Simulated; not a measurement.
# Er2F, PBEsol: a self-consistent calculation at fixed positions

Program: an electronic-structure code (development build), plane waves with its own PAW datasets. The system is an isolated atom, molecule or cluster in a periodic box.

## Input

Lengths are in Å, energies in eV and positions fractional. Keys for the starting density, mixing and convergence are left out.

```yaml
crystal:
  lattice:
    - [13.160442, 0.0, 0.0]
    - [0.0, 13.160442, 0.0]
    - [0.0, 0.0, 13.160442]
  atoms:
    - { symbol: Er, position: [0.589148581, 0.409885895, 0.399331528] }
    - { symbol: Er, position: [0.483456964, 0.65343753, 0.551859516] }
    - { symbol: F, position: [0.5, 0.5, 0.5] }
kpoints:
  mp_grid: { grid: [1, 1, 1], shift: [0.0, 0.0, 0.0] }
magnetization:
  spin_polarized: false
scf:
  occupations: { method: fermi_dirac }
  lower_state_search: "off"
hamiltonian:
  pseudopotentials: { kind: paw }
  xc: pbesol
basis:
  ecutwfc: 420
```

## Result

- Free energy: -24743.9923 eV per cell, -8247.9974 eV per atom (its zero depends on the PAW datasets)
- Energy extrapolated to zero smearing: -24743.3569 eV per cell
- Valence electrons: 51
- k-points at the start of the run: 1
- Spin: not polarised

Electrons near each atom are the smooth valence density's integral over a sphere (radii in Å: Er 1.40, F 0.96). The spheres may overlap, only waves up to 11 Å⁻¹ are summed, and the values aren't ionic charges.

| Atom | Electrons |
|---|---|
| Er 1 | 19.99 |
| Er 2 | 19.98 |
| F 3 | 6.72 |

Long-wave Fourier components of the smooth valence density, as its integral over the cell times exp(-iG·r), in electrons:

| h k l | d, Å | Re | Im |
|---|---|---|---|
| 0 0 1 | 13.160 | -44.3 | -5.79 |
| 0 1 0 | 13.160 | -37.1 | 6.10 |
| 1 0 0 | 13.160 | -46.2 | 9.12 |
| 0 1 1 | 9.306 | 20.2 | -0.61 |
| 0 1 -1 | 9.306 | 44.1 | -13.7 |
| 1 0 1 | 9.306 | 47.7 | -3.06 |
| 1 0 -1 | 9.306 | 33.3 | -10.6 |
| 1 1 0 | 9.306 | 41.0 | -15.6 |
| 1 -1 0 | 9.306 | 25.8 | -0.55 |
| 1 1 1 | 7.598 | -30.5 | 6.68 |
| 1 1 -1 | 7.598 | -40.4 | 22.0 |
| 1 -1 1 | 7.598 | -39.4 | -4.07 |
| 1 -1 -1 | 7.598 | -6.67 | -0.01 |
| 0 0 2 | 6.580 | 28.2 | 6.83 |

This state isn't known to be the ground state.
